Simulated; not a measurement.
# TlKSe2, HSE06: a self-consistent calculation at fixed positions

Program: an electronic-structure code (development build), plane waves with its own PAW datasets. The cell is a known structure type with other elements put in, then strained and with its atoms displaced. It was generated, and needn't be a real material.

## Input

Lengths are in Å, energies in eV and positions fractional. Keys for the starting density, mixing and convergence are left out.

```yaml
crystal:
  lattice:
    - [4.194888, -0.03336, 0.028167]
    - [-2.126334, 3.711157, -0.004459]
    - [-2.056372, 1.268173, 7.51287]
  atoms:
    - { symbol: Tl, position: [0.535679, 0.460708, 0.501705] }
    - { symbol: K, position: [0.860233, 0.946802, 0.008798] }
    - { symbol: Se, position: [0.077738, 0.691073, 0.683047] }
    - { symbol: Se, position: [0.764421, 0.231978, 0.323849] }
kpoints:
  mp_grid: { grid: [3, 3, 2], shift: [0, 0, 0] }
magnetization:
  spin_polarized: false
scf:
  occupations: { method: fermi_dirac, width: 0.0185 }
hamiltonian:
  pseudopotentials: { kind: paw }
  xc: hse06
basis:
  ecutwfc: 420
```

## Result

The hybrid ran on the mesh above. Its free energy and density were then corrected to a 5×5×3 mesh, by adding the change that a PBE run showed between the two meshes.

- Free energy: -23928.4022 eV per cell, -5982.1006 eV per atom (its zero depends on the PAW datasets)
- Valence electrons: 54
- k-points at the start of the run: 10
- Spin: not polarised

Electrons near each atom are the smooth valence density's integral over a sphere (radii in Å: Tl 1.40, K 1.40, Se 1.40). The spheres may overlap, only waves up to 11 Å⁻¹ are summed, and the values aren't ionic charges.

| Atom | Electrons |
|---|---|
| Tl 1 | 11.46 |
| K 2 | 7.82 |
| Se 3 | 15.28 |
| Se 4 | 15.09 |

Long-wave Fourier components of the smooth valence density, as its integral over the cell times exp(-iG·r), in electrons:

| h k l | d, Å | Re | Im |
|---|---|---|---|
| 0 0 1 | 7.523 | -16.4 | -0.01 |
| 0 0 2 | 3.762 | -1.48 | -0.19 |
| 0 1 0 | 3.642 | -5.49 | -0.81 |
| 1 -1 -1 | 3.620 | -2.86 | 6.72 |
| 1 0 0 | 3.585 | 7.74 | 12.7 |
| 0 1 1 | 3.516 | -6.48 | -1.00 |
| 1 -1 0 | 3.502 | -8.86 | -6.07 |
| 1 0 -1 | 3.435 | -9.43 | -8.78 |
| 0 1 -1 | 3.083 | 32.0 | 9.25 |
| 1 0 1 | 3.069 | 20.6 | 7.54 |
| 1 -1 -2 | 3.065 | 29.6 | 6.01 |
| 0 1 2 | 2.866 | 16.0 | 3.16 |
| 1 -1 1 | 2.862 | 14.6 | 9.15 |
| 1 0 -2 | 2.806 | 1.53 | 8.37 |

This state isn't known to be the ground state.
